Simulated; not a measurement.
# CrK3O8, PBE +U: a self-consistent calculation at fixed positions

Program: an electronic-structure code (development build), plane waves with its own PAW datasets. The cell matches entry 4320923 of the Crystallography Open Database, at 1.020 times its volume per atom.

## Input

Lengths are in Å, energies in eV and positions fractional. Keys for the starting density, mixing and convergence are left out.

```yaml
crystal:
  lattice:
    - [-3.36971331, 3.36971331, 3.81249787]
    - [3.36971331, -3.36971331, 3.81249787]
    - [3.36971331, 3.36971331, -3.81249787]
  atoms:
    - { symbol: Cr, position: [0.0, 0.0, 0.0] }
    - { symbol: K, position: [0.5, 0.5, 0.0] }
    - { symbol: K, position: [0.75, 0.25, 0.5] }
    - { symbol: K, position: [0.25, 0.75, 0.5] }
    - { symbol: O, position: [0.31733, 0.31733, 0.26966] }
    - { symbol: O, position: [0.68267, 0.95233, 0.0] }
    - { symbol: O, position: [0.04767, 0.04767, 0.73034] }
    - { symbol: O, position: [0.95233, 0.68267, 0.0] }
    - { symbol: O, position: [0.21971, 0.21971, 0.41322] }
    - { symbol: O, position: [0.78029, 0.19351, 0.0] }
    - { symbol: O, position: [0.80649, 0.80649, 0.58678] }
    - { symbol: O, position: [0.19351, 0.78029, 0.0] }
kpoints:
  mp_grid: { grid: [4, 4, 4], shift: [0.5, 0.5, 0.5] }
magnetization:
  spin_polarized: true
scf:
  occupations: { method: fermi_dirac }
hamiltonian:
  pseudopotentials: { kind: paw }
  xc: pbe
  hubbard:
    projectors: all-electron-ortho-atomic
    sites: [{ species: Cr, l: d, u_eff: 4.17 }]
basis:
  ecutwfc: 420
```

## Result

- Free energy: -12520.4676 eV per cell, -1043.3723 eV per atom (its zero depends on the PAW datasets)
- Energy extrapolated to zero smearing: -12520.4675 eV per cell
- Valence electrons: 89
- k-points at the start of the run: 11
- Spin: collinear
- Total spin moment of the cell: about 1.0 μB

Electrons near each atom are the smooth valence density's integral over a sphere (radii in Å: Cr 1.40, K 1.40, O 0.95). The spheres may overlap, only waves up to 11 Å⁻¹ are summed, and the values aren't ionic charges. The spin moments are the program's own, from other spheres that don't overlap.

| Atom | Electrons | Spin moment, μB |
|---|---|---|
| Cr 1 | 15.01 | 1.28 |
| K 2 | 7.85 | 0.00 |
| K 3 | 7.86 | 0.00 |
| K 4 | 7.86 | 0.00 |
| O 5 | 5.69 | -0.06 |
| O 6 | 5.69 | -0.06 |
| O 7 | 5.69 | -0.06 |
| O 8 | 5.69 | -0.06 |
| O 9 | 5.66 | -0.04 |
| O 10 | 5.66 | -0.04 |
| O 11 | 5.66 | -0.04 |
| O 12 | 5.66 | -0.04 |

Eigenvalues of the Hubbard occupation matrices (spin up; spin down):

- Cr 1 3d: 0.35 0.52 0.52 0.54 0.98; 0.11 0.28 0.33 0.33 0.36

Long-wave Fourier components of the smooth valence density, as its integral over the cell times exp(-iG·r), in electrons:

| h k l | d, Å | Re | Im |
|---|---|---|---|
| 0 1 0 | 5.050 | 16.4 | 0.00 |
| 0 1 -1 | 5.050 | 16.4 | 0.00 |
| 1 0 0 | 5.050 | 16.4 | 0.00 |
| 1 0 -1 | 5.050 | 16.4 | 0.00 |
| 0 0 1 | 4.766 | 15.4 | 0.00 |
| 1 -1 0 | 4.766 | 15.4 | 0.00 |
| 1 1 -1 | 3.812 | 10.8 | 0.00 |
| 1 -1 -1 | 3.370 | 8.27 | 0.00 |
| 1 -1 1 | 3.370 | 8.27 | 0.00 |
| 0 2 -1 | 2.977 | 20.3 | -9.66 |
| 1 1 0 | 2.977 | 20.3 | 9.66 |
| 1 1 -2 | 2.977 | 20.3 | 9.66 |
| 2 0 -1 | 2.977 | 20.3 | -9.66 |
| 0 1 1 | 2.803 | -0.31 | 11.9 |

This state isn't known to be the ground state.
